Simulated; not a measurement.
# WC, HSE06: a self-consistent calculation at fixed positions

Program: an electronic-structure code (development build), plane waves with its own PAW datasets. The cell is strained, with displaced atoms. It was generated, and needn't be a real material.

## Input

Lengths are in Å, energies in eV and positions fractional. Keys for the starting density, mixing and convergence are left out.

```yaml
crystal:
  lattice:
    - [1.43963, 2.472311, 0.004788]
    - [-1.446404, 2.476222, -0.000766]
    - [0.005424, 0.002268, 2.79144]
  atoms:
    - { symbol: W, position: [0.965393, 0.019221, 0.044] }
    - { symbol: C, position: [0.681841, 0.538034, 0.531989] }
kpoints:
  mp_grid: { grid: [5, 5, 4], shift: [0, 0, 0] }
magnetization:
  spin_polarized: false
scf:
  occupations: { method: fermi_dirac }
hamiltonian:
  pseudopotentials: { kind: paw }
  xc: hse06
basis:
  ecutwfc: 420
```

## Result

The hybrid ran on the mesh above. Its free energy and density were then corrected to a 7×7×6 mesh, by adding the change that a PBE run showed between the two meshes.

- Free energy: -10635.6196 eV per cell, -5317.8098 eV per atom (its zero depends on the PAW datasets)
- Valence electrons: 18
- k-points at the start of the run: 51
- Spin: not polarised

Electrons near each atom are the smooth valence density's integral over a sphere (radii in Å: W 1.40, C 1.06). The spheres may overlap, only waves up to 11 Å⁻¹ are summed, and the values aren't ionic charges.

| Atom | Electrons |
|---|---|
| W 1 | 13.37 |
| C 2 | 4.35 |

Long-wave Fourier components of the smooth valence density, as its integral over the cell times exp(-iG·r), in electrons:

| h k l | d, Å | Re | Im |
|---|---|---|---|
| 0 0 1 | 2.791 | 4.32 | -1.41 |
| 0 1 0 | 2.496 | 3.77 | -0.34 |
| 1 0 0 | 2.490 | 4.82 | 2.95 |
| 1 1 0 | 2.474 | 6.02 | -1.28 |
| 0 1 -1 | 1.863 | 4.28 | 0.51 |
| 1 0 1 | 1.862 | 3.52 | -1.22 |
| 0 1 1 | 1.858 | 3.95 | -1.65 |
| 1 0 -1 | 1.854 | 3.47 | 0.70 |
| 1 1 1 | 1.853 | 3.20 | 0.46 |
| 1 1 -1 | 1.850 | 2.63 | 2.14 |
| 1 -1 0 | 1.443 | 1.64 | 0.14 |
| 1 2 0 | 1.434 | 1.46 | 0.38 |
| 2 1 0 | 1.430 | 1.89 | 0.76 |
| 0 0 2 | 1.396 | 1.47 | -0.84 |

This state isn't known to be the ground state.
